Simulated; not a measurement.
# I2N2Ca4CoO, r2SCAN: a self-consistent calculation at fixed positions

Program: an electronic-structure code (development build), plane waves with its own PAW datasets. The cell is a stack of two films. It was generated, and needn't be a real material.

## Input

Lengths are in Å, energies in eV and positions fractional. Keys for the starting density, mixing and convergence are left out.

```yaml
crystal:
  lattice:
    - [3.406148, -0.017506, 0.007861]
    - [1.687912, 2.989378, 0.059919]
    - [0.068291, 0.561636, 29.542916]
  atoms:
    - { symbol: I, position: [0.18436, 0.020403, 0.07674] }
    - { symbol: I, position: [0.439648, 0.413026, 0.536377] }
    - { symbol: "N", position: [0.7365, 0.732985, 0.300013] }
    - { symbol: "N", position: [0.775726, 0.712394, 0.761348] }
    - { symbol: Ca, position: [0.128372, 0.013845, 0.379568] }
    - { symbol: Ca, position: [0.423356, 0.380523, 0.842415] }
    - { symbol: Ca, position: [0.17491, 0.032335, 0.683079] }
    - { symbol: Ca, position: [0.478523, 0.392257, 0.231492] }
    - { symbol: Co, position: [0.693129, 0.026527, 0.972352], spin: 3.0 }
    - { symbol: O, position: [0.991006, 0.349591, 0.939161] }
kpoints:
  mp_grid: { grid: [6, 6, 1], shift: [0.5, 0.0, 0.0] }
magnetization:
  spin_polarized: true
scf:
  occupations: { method: fermi_dirac, width: 0.0144 }
hamiltonian:
  pseudopotentials: { kind: paw }
  xc: r2scan
basis:
  ecutwfc: 500
```

## Result

- Free energy: -28804.6131 eV per cell, -2880.4613 eV per atom (its zero depends on the PAW datasets)
- Energy extrapolated to zero smearing: -28804.6116 eV per cell
- Valence electrons: 107
- k-points at the start of the run: 18
- Spin: collinear
- Total spin moment of the cell: about -1.8 μB

Electrons near each atom are the smooth valence density's integral over a sphere (radii in Å: I 1.40, N 1.02, Ca 1.40, Co 1.39, O 0.95). The spheres may overlap, only waves up to 11 Å⁻¹ are summed, and the values aren't ionic charges. The spin moments are the program's own, from other spheres that don't overlap.

| Atom | Electrons | Spin moment, μB |
|---|---|---|
| I 1 | 15.02 | -0.08 |
| I 2 | 14.99 | -0.05 |
| N 3 | 4.34 | -1.33 |
| N 4 | 4.28 | -1.58 |
| Ca 5 | 8.36 | -0.17 |
| Ca 6 | 8.34 | -0.17 |
| Ca 7 | 8.36 | -0.09 |
| Ca 8 | 8.37 | -0.06 |
| Co 9 | 15.76 | 2.48 |
| O 10 | 5.50 | 0.21 |

Long-wave Fourier components of the smooth valence density, as its integral over the cell times exp(-iG·r), in electrons:

| h k l | d, Å | Re | Im |
|---|---|---|---|
| 0 0 1 | 29.527 | 14.9 | 2.07 |
| 0 0 2 | 14.764 | 16.4 | 1.53 |
| 0 0 3 | 9.842 | 11.6 | 6.23 |
| 0 0 4 | 7.382 | 14.9 | -9.56 |
| 0 0 5 | 5.905 | -6.27 | 11.2 |
| 0 0 6 | 4.921 | -3.35 | -13.0 |
| 0 0 7 | 4.218 | -12.5 | 47.0 |
| 0 0 8 | 3.691 | -11.0 | 14.5 |
| 0 0 9 | 3.281 | -4.15 | 29.3 |
| 0 1 0 | 2.996 | 12.3 | -14.4 |
| 0 1 1 | 2.993 | 20.7 | -7.73 |
| 1 0 0 | 2.974 | -8.91 | -6.59 |
| 0 1 -1 | 2.970 | 15.3 | -0.11 |
| 1 0 -1 | 2.964 | 8.16 | 10.9 |

This state isn't known to be the ground state.
